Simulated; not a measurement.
# SrBi2O6, PBE: a self-consistent calculation at fixed positions

Program: an electronic-structure code (development build), plane waves with its own PAW datasets. The cell is strained, with displaced atoms. It was generated, and needn't be a real material.

## Input

Lengths are in Å, energies in eV and positions fractional. Keys for the starting density, mixing and convergence are left out.

```yaml
crystal:
  lattice:
    - [2.745151, 4.739246, -0.01381]
    - [-2.69947, 4.712872, -0.023549]
    - [0.009387, -0.020789, 5.301428]
  atoms:
    - { symbol: Sr, position: [0.996478, 0.015624, 0.96475] }
    - { symbol: Bi, position: [0.32143, 0.350054, 0.526263] }
    - { symbol: Bi, position: [0.661419, 0.647493, 0.483668] }
    - { symbol: O, position: [0.624287, 0.361494, 0.271948] }
    - { symbol: O, position: [0.992776, 0.625433, 0.290561] }
    - { symbol: O, position: [0.376742, 0.993177, 0.260253] }
    - { symbol: O, position: [0.002125, 0.40099, 0.7421] }
    - { symbol: O, position: [0.377608, 0.599798, 0.708011] }
    - { symbol: O, position: [0.624209, 0.021288, 0.738261] }
kpoints:
  mp_grid: { grid: [4, 4, 4], shift: [0.0, 0.5, 0.0] }
magnetization:
  spin_polarized: false
scf:
  occupations: { method: fermi_dirac }
  lower_state_search: "off"
hamiltonian:
  pseudopotentials: { kind: paw }
  xc: pbe
basis:
  ecutwfc: 420
```

## Result

- Free energy: -31737.1271 eV per cell, -3526.3475 eV per atom (its zero depends on the PAW datasets)
- Energy extrapolated to zero smearing: -31737.1271 eV per cell
- Valence electrons: 76
- k-points at the start of the run: 32
- Spin: not polarised

Electrons near each atom are the smooth valence density's integral over a sphere (radii in Å: Sr 1.40, Bi 1.40, O 0.95). The spheres may overlap, only waves up to 11 Å⁻¹ are summed, and the values aren't ionic charges.

| Atom | Electrons |
|---|---|
| Sr 1 | 8.08 |
| Bi 2 | 13.68 |
| Bi 3 | 13.24 |
| O 4 | 5.70 |
| O 5 | 5.69 |
| O 6 | 5.59 |
| O 7 | 5.72 |
| O 8 | 5.89 |
| O 9 | 5.64 |

Long-wave Fourier components of the smooth valence density, as its integral over the cell times exp(-iG·r), in electrons:

| h k l | d, Å | Re | Im |
|---|---|---|---|
| 0 0 1 | 5.301 | -20.4 | 2.31 |
| 1 0 0 | 4.738 | -8.30 | -0.13 |
| 1 1 0 | 4.726 | -7.02 | 1.11 |
| 0 1 0 | 4.698 | -11.4 | -1.57 |
| 1 1 -1 | 3.542 | 16.2 | -1.41 |
| 1 0 -1 | 3.534 | 12.2 | -0.45 |
| 1 0 1 | 3.531 | 16.5 | 2.12 |
| 0 1 -1 | 3.528 | 15.2 | -0.95 |
| 1 1 1 | 3.514 | 8.62 | -0.39 |
| 0 1 1 | 3.504 | 20.3 | -1.92 |
| 2 1 0 | 2.738 | 4.84 | 1.06 |
| 1 -1 0 | 2.722 | 5.66 | 0.24 |
| 1 2 0 | 2.716 | 8.28 | -0.96 |
| 0 0 2 | 2.651 | -6.51 | 1.48 |

This state isn't known to be the ground state.
